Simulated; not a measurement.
# PdMn3N, a composed functional: a self-consistent calculation at fixed positions

Program: an electronic-structure code (development build), plane waves with its own PAW datasets. The cell is strained, with displaced atoms. It was generated, and needn't be a real material.

## Input

Lengths are in Å, energies in eV and positions fractional. Keys for the starting density, mixing and convergence are left out.

```yaml
crystal:
  lattice:
    - [3.808063, 0.005324, -0.042753]
    - [0.005324, 3.820801, 0.019325]
    - [-0.042753, 0.019325, 3.837004]
  atoms:
    - { symbol: Pd, position: [0.009867, 0.052156, 0.97379], spin: 1.0 }
    - { symbol: Mn, position: [0.003695, 0.529359, 0.472562], spin: 4.5 }
    - { symbol: Mn, position: [0.476936, 0.01297, 0.524925], spin: 4.5 }
    - { symbol: Mn, position: [0.464184, 0.535492, 0.042338], spin: 4.5 }
    - { symbol: "N", position: [0.507459, 0.459837, 0.517947], spin: 0.0 }
kpoints:
  mp_grid: { grid: [5, 5, 5], shift: [0, 0, 0] }
magnetization:
  spin_polarized: true
scf:
  occupations: { method: fermi_dirac }
hamiltonian:
  pseudopotentials: { kind: paw }
  xc:
    exchange: pbe
    correlation: pbe
    exx: { coeff: 0.375, omega: 0.114 }
basis:
  ecutwfc: 420
```

## Result

- Free energy: -19054.8177 eV per cell, -3810.9635 eV per atom (its zero depends on the PAW datasets)
- Energy extrapolated to zero smearing: -19054.8050 eV per cell
- Valence electrons: 68
- k-points at the start of the run: 63
- Spin: collinear
- Total spin moment of the cell: about 3.9 μB

Electrons near each atom are the smooth valence density's integral over a sphere (radii in Å: Pd 1.40, Mn 1.40, N 1.02). The spheres may overlap, only waves up to 11 Å⁻¹ are summed, and the values aren't ionic charges. The spin moments are the program's own, from other spheres that don't overlap.

| Atom | Electrons | Spin moment, μB |
|---|---|---|
| Pd 1 | 17.73 | 0.09 |
| Mn 2 | 15.08 | 3.51 |
| Mn 3 | 15.36 | 3.15 |
| Mn 4 | 15.12 | -3.38 |
| N 5 | 5.47 | -0.05 |

Long-wave Fourier components of the smooth valence density, as its integral over the cell times exp(-iG·r), in electrons:

| h k l | d, Å | Re | Im |
|---|---|---|---|
| 0 0 1 | 3.836 | -2.20 | -0.58 |
| 0 1 0 | 3.821 | -2.10 | -1.62 |
| 1 0 0 | 3.807 | -1.55 | -5.27 |
| 1 0 -1 | 2.733 | 4.86 | -2.07 |
| 0 1 1 | 2.721 | 5.44 | 5.52 |
| 1 1 0 | 2.701 | 3.50 | -2.00 |
| 0 1 -1 | 2.693 | 2.07 | -8.41 |
| 1 -1 0 | 2.693 | 3.04 | 2.29 |
| 1 0 1 | 2.673 | 4.10 | -0.56 |
| 1 -1 -1 | 2.228 | 28.4 | 9.81 |
| 1 1 -1 | 2.217 | 28.6 | -4.36 |
| 1 1 1 | 2.199 | 30.1 | -5.35 |
| 1 -1 1 | 2.181 | 29.2 | 9.19 |
| 0 0 2 | 1.918 | 28.3 | -1.64 |

This state isn't known to be the ground state.
